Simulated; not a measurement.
# Cs2Zr2Cu2Se6, a composed functional: a self-consistent calculation at fixed positions

Program: an electronic-structure code (development build), plane waves with its own PAW datasets. The cell is strained, with displaced atoms. It was generated, and needn't be a real material.

## Input

Lengths are in Å, energies in eV and positions fractional. Keys for the starting density, mixing and convergence are left out.

```yaml
crystal:
  lattice:
    - [3.984212, 0.022315, 0.01412]
    - [1.946822, -8.194382, -0.029729]
    - [-0.036955, -0.047446, -10.109785]
  atoms:
    - { symbol: Cs, position: [0.743018, 0.518346, 0.749351] }
    - { symbol: Cs, position: [0.239614, 0.488656, 0.255582] }
    - { symbol: Zr, position: [0.007334, 0.996796, 0.004337] }
    - { symbol: Zr, position: [0.00453, 0.99326, 0.493615] }
    - { symbol: Cu, position: [0.471356, 0.067911, 0.741877] }
    - { symbol: Cu, position: [0.526454, 0.934382, 0.252749] }
    - { symbol: Se, position: [0.388277, 0.229478, 0.956844] }
    - { symbol: Se, position: [0.62041, 0.773885, 0.454332] }
    - { symbol: Se, position: [0.620961, 0.772624, 0.050574] }
    - { symbol: Se, position: [0.401074, 0.228938, 0.549553] }
    - { symbol: Se, position: [0.044801, 0.879961, 0.747926] }
    - { symbol: Se, position: [0.933107, 0.119304, 0.248757] }
kpoints:
  mp_grid: { grid: [5, 3, 2], shift: [0.0, 0.5, 0.5] }
magnetization:
  spin_polarized: false
scf:
  occupations: { method: fermi_dirac }
  lower_state_search: "off"
hamiltonian:
  pseudopotentials: { kind: paw }
  xc: { exchange: r2scan, correlation: pbe }
basis:
  ecutwfc: 500
```

## Result

- Free energy: -65903.3987 eV per cell, -5491.9499 eV per atom (its zero depends on the PAW datasets)
- Energy extrapolated to zero smearing: -65903.3952 eV per cell
- Valence electrons: 176
- k-points at the start of the run: 15
- Spin: not polarised

Electrons near each atom are the smooth valence density's integral over a sphere (radii in Å: Cs 1.40, Zr 1.40, Cu 1.40, Se 1.40). The spheres may overlap, only waves up to 11 Å⁻¹ are summed, and the values aren't ionic charges.

| Atom | Electrons |
|---|---|
| Cs 1 | 6.73 |
| Cs 2 | 6.72 |
| Zr 3 | 9.75 |
| Zr 4 | 9.80 |
| Cu 5 | 18.56 |
| Cu 6 | 18.61 |
| Se 7 | 15.11 |
| Se 8 | 15.18 |
| Se 9 | 15.15 |
| Se 10 | 15.13 |
| Se 11 | 15.22 |
| Se 12 | 15.25 |

Long-wave Fourier components of the smooth valence density, as its integral over the cell times exp(-iG·r), in electrons:

| h k l | d, Å | Re | Im |
|---|---|---|---|
| 0 0 1 | 10.109 | -1.61 | -1.05 |
| 0 1 0 | 8.205 | 70.0 | 0.70 |
| 0 1 1 | 6.399 | 9.17 | -1.41 |
| 0 1 -1 | 6.342 | -11.3 | 0.53 |
| 0 0 2 | 5.055 | -9.86 | -2.78 |
| 0 1 2 | 4.321 | -18.3 | -1.70 |
| 0 1 -2 | 4.286 | -16.3 | 1.69 |
| 0 2 0 | 4.102 | -1.56 | 1.03 |
| 1 0 0 | 3.881 | -31.3 | 2.72 |
| 1 1 0 | 3.862 | -31.9 | 3.67 |
| 0 2 1 | 3.813 | 3.37 | -1.22 |
| 0 2 -1 | 3.789 | -5.34 | 0.49 |
| 1 0 -1 | 3.635 | -13.3 | -0.15 |
| 1 1 -1 | 3.613 | 18.8 | -1.05 |

This state isn't known to be the ground state.
